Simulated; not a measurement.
# Pb4As2O6AgCl3, PBEsol: a self-consistent calculation at fixed positions

Program: an electronic-structure code (development build), plane waves with its own PAW datasets. The cell is a crystal's, with a point defect. It was generated, and needn't be a real material.

## Input

Lengths are in Å, energies in eV and positions fractional. Keys for the starting density, mixing and convergence are left out.

```yaml
crystal:
  lattice:
    - [6.322437, 0.009129, 0.001487]
    - [0.007868, 5.493611, -0.040688]
    - [-0.108226, -0.068592, 9.336252]
  atoms:
    - { symbol: Pb, position: [0.312019, 0.207285, 0.44658] }
    - { symbol: Pb, position: [0.730501, 0.77959, 0.560437] }
    - { symbol: Pb, position: [0.54849, 0.24726, 0.85146] }
    - { symbol: Pb, position: [0.456973, 0.802854, 0.190478] }
    - { symbol: As, position: [0.740825, 0.26565, 0.296926] }
    - { symbol: As, position: [0.234052, 0.704852, 0.659145] }
    - { symbol: O, position: [0.773932, 0.2326, 0.149805] }
    - { symbol: O, position: [0.20484, 0.73812, 0.870157] }
    - { symbol: O, position: [0.613973, 0.012275, 0.366944] }
    - { symbol: O, position: [0.427893, 0.541836, 0.638641] }
    - { symbol: O, position: [0.402241, 0.993759, 0.646509] }
    - { symbol: O, position: [0.614659, 0.452084, 0.359876] }
    - { symbol: Ag, position: [0.249527, 0.255508, 0.114935] }
    - { symbol: Cl, position: [0.762265, 0.758763, 0.904827] }
    - { symbol: Cl, position: [0.852924, 0.255463, 0.655437] }
    - { symbol: Cl, position: [0.142068, 0.692838, 0.357822] }
kpoints:
  mp_grid: { grid: [3, 4, 2], shift: [0.0, 0.0, 0.5] }
magnetization:
  spin_polarized: false
scf:
  occupations: { method: fermi_dirac }
  lower_state_search: "off"
hamiltonian:
  pseudopotentials: { kind: paw }
  xc: pbesol
total_charge: -2
basis:
  ecutwfc: 420
```

## Result

- Free energy: -70690.6364 eV per cell, -4418.1648 eV per atom (its zero depends on the PAW datasets)
- Energy extrapolated to zero smearing: -70690.6173 eV per cell
- Valence electrons: 164
- k-points at the start of the run: 12
- Spin: not polarised

Electrons near each atom are the smooth valence density's integral over a sphere (radii in Å: Pb 1.40, As 1.40, O 0.95, Ag 1.40, Cl 1.28). The spheres may overlap, only waves up to 11 Å⁻¹ are summed, and the values aren't ionic charges.

| Atom | Electrons |
|---|---|
| Pb 1 | 12.04 |
| Pb 2 | 11.91 |
| Pb 3 | 11.84 |
| Pb 4 | 12.04 |
| As 5 | 18.87 |
| As 6 | 15.74 |
| O 7 | 6.25 |
| O 8 | 5.47 |
| O 9 | 5.84 |
| O 10 | 5.99 |
| O 11 | 5.66 |
| O 12 | 6.25 |
| Ag 13 | 18.01 |
| Cl 14 | 6.17 |
| Cl 15 | 6.25 |
| Cl 16 | 6.26 |

Long-wave Fourier components of the smooth valence density, as its integral over the cell times exp(-iG·r), in electrons:

| h k l | d, Å | Re | Im |
|---|---|---|---|
| 0 0 1 | 9.335 | -19.6 | -10.9 |
| 1 0 0 | 6.322 | -35.6 | -8.10 |
| 0 1 0 | 5.493 | 2.16 | -12.4 |
| 1 0 -1 | 5.262 | -3.43 | -9.45 |
| 1 0 1 | 5.207 | 10.7 | -1.95 |
| 0 1 -1 | 4.765 | 28.0 | -8.46 |
| 0 1 1 | 4.704 | -27.6 | -15.6 |
| 0 0 2 | 4.668 | -15.2 | -12.1 |
| 1 1 0 | 4.152 | 4.07 | 8.48 |
| 1 -1 0 | 4.141 | -15.4 | -2.65 |
| 1 1 -1 | 3.820 | 8.98 | -8.06 |
| 1 -1 1 | 3.791 | 10.5 | -1.67 |
| 1 -1 -1 | 3.780 | -0.14 | 1.08 |
| 1 0 -2 | 3.776 | 29.5 | -2.75 |

This state isn't known to be the ground state.
